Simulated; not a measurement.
# FeCl4Pb2, r2SCAN: a self-consistent calculation at fixed positions

Program: an electronic-structure code (development build), plane waves with its own PAW datasets. The cell is a known structure type with other elements put in, at an estimated volume. It was generated, and needn't be a real material.

## Input

Lengths are in Å, energies in eV and positions fractional. Keys for the starting density, mixing and convergence are left out.

```yaml
crystal:
  lattice:
    - [7.28601415, 0.0, 0.0]
    - [0.0, 7.28601415, 0.0]
    - [0.0, 0.0, 4.35553694]
  atoms:
    - { symbol: Fe, position: [0.0, 0.0, 0.0], spin: 2.0 }
    - { symbol: Cl, position: [0.2278, 0.2278, 0.0] }
    - { symbol: Cl, position: [0.7722, 0.2278, 0.0] }
    - { symbol: Cl, position: [0.7722, 0.7722, 0.0] }
    - { symbol: Cl, position: [0.2278, 0.7722, 0.0] }
    - { symbol: Pb, position: [0.0, 0.5, 0.5] }
    - { symbol: Pb, position: [0.5, 0.0, 0.5] }
kpoints:
  mp_grid: { grid: [3, 3, 4], shift: [0.0, 0.0, 0.0] }
magnetization:
  spin_polarized: true
  magnetic_field: 65.12
scf:
  occupations: { method: fermi_dirac, width: 0.0198 }
hamiltonian:
  pseudopotentials: { kind: paw }
  xc: r2scan
basis:
  ecutwfc: 500
```

## Result

- Free energy: -32666.1057 eV per cell, -4666.5865 eV per atom (its zero depends on the PAW datasets)
- Energy extrapolated to zero smearing: -32666.1024 eV per cell
- Valence electrons: 72
- k-points at the start of the run: 19 (the crystal's symmetry wasn't imposed)
- Spin: collinear
- Total spin moment of the cell: about 2.1 μB

Electrons near each atom are the smooth valence density's integral over a sphere (radii in Å: Fe 1.40, Cl 1.28, Pb 1.40). The spheres may overlap, only waves up to 11 Å⁻¹ are summed, and the values aren't ionic charges. The spin moments are the program's own, from other spheres that don't overlap.

| Atom | Electrons | Spin moment, μB |
|---|---|---|
| Fe 1 | 15.31 | 3.13 |
| Cl 2 | 6.21 | 0.03 |
| Cl 3 | 6.21 | 0.03 |
| Cl 4 | 6.21 | 0.03 |
| Cl 5 | 6.21 | 0.03 |
| Pb 6 | 11.71 | -0.33 |
| Pb 7 | 11.71 | -0.33 |

Long-wave Fourier components of the smooth valence density, as its integral over the cell times exp(-iG·r), in electrons:

| h k l | d, Å | Re | Im |
|---|---|---|---|
| 0 1 0 | 7.286 | 18.3 | 0.00 |
| 1 0 0 | 7.286 | 18.3 | 0.00 |
| 1 1 0 | 5.152 | -7.14 | 0.00 |
| 1 -1 0 | 5.152 | -7.14 | 0.00 |
| 0 0 1 | 4.356 | 14.0 | 0.00 |
| 0 1 1 | 3.739 | 15.1 | 0.00 |
| 0 1 -1 | 3.739 | 15.1 | 0.00 |
| 1 0 1 | 3.739 | 15.1 | 0.00 |
| 1 0 -1 | 3.739 | 15.1 | 0.00 |
| 0 2 0 | 3.643 | 13.0 | 0.00 |
| 2 0 0 | 3.643 | 13.0 | 0.00 |
| 1 1 1 | 3.326 | 28.6 | 0.00 |
| 1 1 -1 | 3.326 | 28.6 | 0.00 |
| 1 -1 1 | 3.326 | 28.6 | 0.00 |

This state isn't known to be the ground state.
